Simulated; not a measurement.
# W4P4, r2SCAN: a self-consistent calculation at fixed positions

Program: an electronic-structure code (development build), plane waves with its own PAW datasets. The cell is disordered. It was generated, and needn't be a real material.

## Input

Lengths are in Å, energies in eV and positions fractional. Keys for the starting density, mixing and convergence are left out.

```yaml
crystal:
  lattice:
    - [6.115393, -0.434576, -0.690103]
    - [1.011974, 4.958745, -0.360372]
    - [-0.426092, 0.420412, 4.245526]
  atoms:
    - { symbol: W, position: [0.803023, 0.883766, 0.135873] }
    - { symbol: W, position: [0.909836, 0.364473, 0.434872] }
    - { symbol: W, position: [0.228409, 0.047954, 0.151775] }
    - { symbol: W, position: [0.439516, 0.513205, 0.225494] }
    - { symbol: P, position: [0.449437, 0.80824, 0.752374] }
    - { symbol: P, position: [0.32033, 0.297855, 0.698085] }
    - { symbol: P, position: [0.622265, 0.099494, 0.563551] }
    - { symbol: P, position: [0.104347, 0.73539, 0.695569] }
kpoints:
  mp_grid: { grid: [3, 4, 4], shift: [0.5, 0.5, 0.0] }
magnetization:
  spin_polarized: false
scf:
  occupations: { method: fermi_dirac }
  lower_state_search: "off"
hamiltonian:
  pseudopotentials: { kind: paw }
  xc: r2scan
basis:
  ecutwfc: 500
```

## Result

- Free energy: -44619.8379 eV per cell, -5577.4797 eV per atom (its zero depends on the PAW datasets)
- Energy extrapolated to zero smearing: -44619.7356 eV per cell
- Valence electrons: 76
- k-points at the start of the run: 24
- Spin: not polarised

Electrons near each atom are the smooth valence density's integral over a sphere (radii in Å: W 1.40, P 1.39). The spheres may overlap, only waves up to 11 Å⁻¹ are summed, and the values aren't ionic charges.

| Atom | Electrons |
|---|---|
| W 1 | 12.38 |
| W 2 | 12.39 |
| W 3 | 12.53 |
| W 4 | 12.57 |
| P 5 | 5.35 |
| P 6 | 5.33 |
| P 7 | 5.32 |
| P 8 | 4.96 |

Long-wave Fourier components of the smooth valence density, as its integral over the cell times exp(-iG·r), in electrons:

| h k l | d, Å | Re | Im |
|---|---|---|---|
| 1 0 0 | 5.963 | -0.57 | -2.87 |
| 0 1 0 | 5.023 | 3.12 | -1.97 |
| 0 0 1 | 4.183 | 0.13 | -19.6 |
| 1 1 0 | 4.141 | 1.30 | -3.12 |
| 1 0 -1 | 3.843 | -6.01 | -4.82 |
| 1 -1 0 | 3.599 | 7.77 | 2.79 |
| 0 1 1 | 3.274 | 9.50 | 8.73 |
| 0 1 -1 | 3.158 | 11.4 | 8.60 |
| 1 1 -1 | 3.141 | 3.20 | 8.92 |
| 1 0 1 | 3.119 | -2.81 | -4.24 |
| 2 0 0 | 2.982 | -3.59 | 13.1 |
| 1 -1 -1 | 2.971 | 13.3 | 9.61 |
| 1 1 1 | 2.778 | -2.70 | 0.90 |
| 2 1 0 | 2.740 | -14.1 | -9.04 |

This state isn't known to be the ground state.
